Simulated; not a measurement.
# K2Br2F8, PBE: a self-consistent calculation at fixed positions

Program: an electronic-structure code (development build), plane waves with its own PAW datasets. The cell is disordered. It was generated, and needn't be a real material.

## Input

Lengths are in Å, energies in eV and positions fractional. Keys for the starting density, mixing and convergence are left out.

```yaml
crystal:
  lattice:
    - [6.544357, 0.097227, -0.682835]
    - [0.10919, 5.967693, -0.250072]
    - [0.319979, -1.184804, 6.199942]
  atoms:
    - { symbol: K, position: [0.882626, 0.545802, 0.852363] }
    - { symbol: K, position: [0.493486, 0.540656, 0.332055] }
    - { symbol: Br, position: [0.469377, 0.072405, 0.799052] }
    - { symbol: Br, position: [0.856246, 0.026827, 0.292544] }
    - { symbol: F, position: [0.283448, 0.095352, 0.372501] }
    - { symbol: F, position: [0.181438, 0.840933, 0.152844] }
    - { symbol: F, position: [0.256479, 0.332248, 0.632645] }
    - { symbol: F, position: [0.499083, 0.000686, 0.164069] }
    - { symbol: F, position: [0.42101, 0.540699, 0.853375] }
    - { symbol: F, position: [0.044563, 0.675106, 0.439757] }
    - { symbol: F, position: [0.877831, 0.024469, 0.679983] }
    - { symbol: F, position: [0.164462, 0.238512, 0.069028] }
kpoints:
  mp_grid: { grid: [3, 3, 3], shift: [0.0, 0.5, 0.0] }
magnetization:
  spin_polarized: false
scf:
  occupations: { method: fermi_dirac }
  lower_state_search: "off"
hamiltonian:
  pseudopotentials: { kind: paw }
  xc: pbe
basis:
  ecutwfc: 420
```

## Result

- Free energy: -15093.5242 eV per cell, -1257.7937 eV per atom (its zero depends on the PAW datasets)
- Energy extrapolated to zero smearing: -15093.2679 eV per cell
- Valence electrons: 88
- k-points at the start of the run: 14
- Spin: not polarised

Electrons near each atom are the smooth valence density's integral over a sphere (radii in Å: K 1.40, Br 1.40, F 0.96). The spheres may overlap, only waves up to 11 Å⁻¹ are summed, and the values aren't ionic charges.

| Atom | Electrons |
|---|---|
| K 1 | 7.77 |
| K 2 | 7.77 |
| Br 3 | 5.56 |
| Br 4 | 5.57 |
| F 5 | 6.41 |
| F 6 | 6.44 |
| F 7 | 6.42 |
| F 8 | 6.47 |
| F 9 | 6.50 |
| F 10 | 6.47 |
| F 11 | 6.47 |
| F 12 | 6.46 |

Long-wave Fourier components of the smooth valence density, as its integral over the cell times exp(-iG·r), in electrons:

| h k l | d, Å | Re | Im |
|---|---|---|---|
| 1 0 0 | 6.569 | -0.58 | -17.4 |
| 0 0 1 | 6.148 | 0.29 | -5.40 |
| 0 1 0 | 5.816 | 5.80 | -3.15 |
| 0 1 -1 | 4.801 | -6.27 | 11.8 |
| 1 0 -1 | 4.598 | 3.91 | -3.04 |
| 1 1 0 | 4.411 | -5.32 | 5.80 |
| 1 0 1 | 4.387 | -13.1 | 2.53 |
| 1 -1 0 | 4.300 | 9.29 | -2.99 |
| 1 1 -1 | 3.987 | 3.48 | -5.81 |
| 0 1 1 | 3.816 | 5.35 | -12.3 |
| 1 -1 1 | 3.773 | -13.3 | 4.52 |
| 1 -1 -1 | 3.318 | 2.03 | -3.65 |
| 2 0 0 | 3.284 | 4.91 | 11.0 |
| 1 1 1 | 3.282 | -9.20 | -12.4 |

This state isn't known to be the ground state.
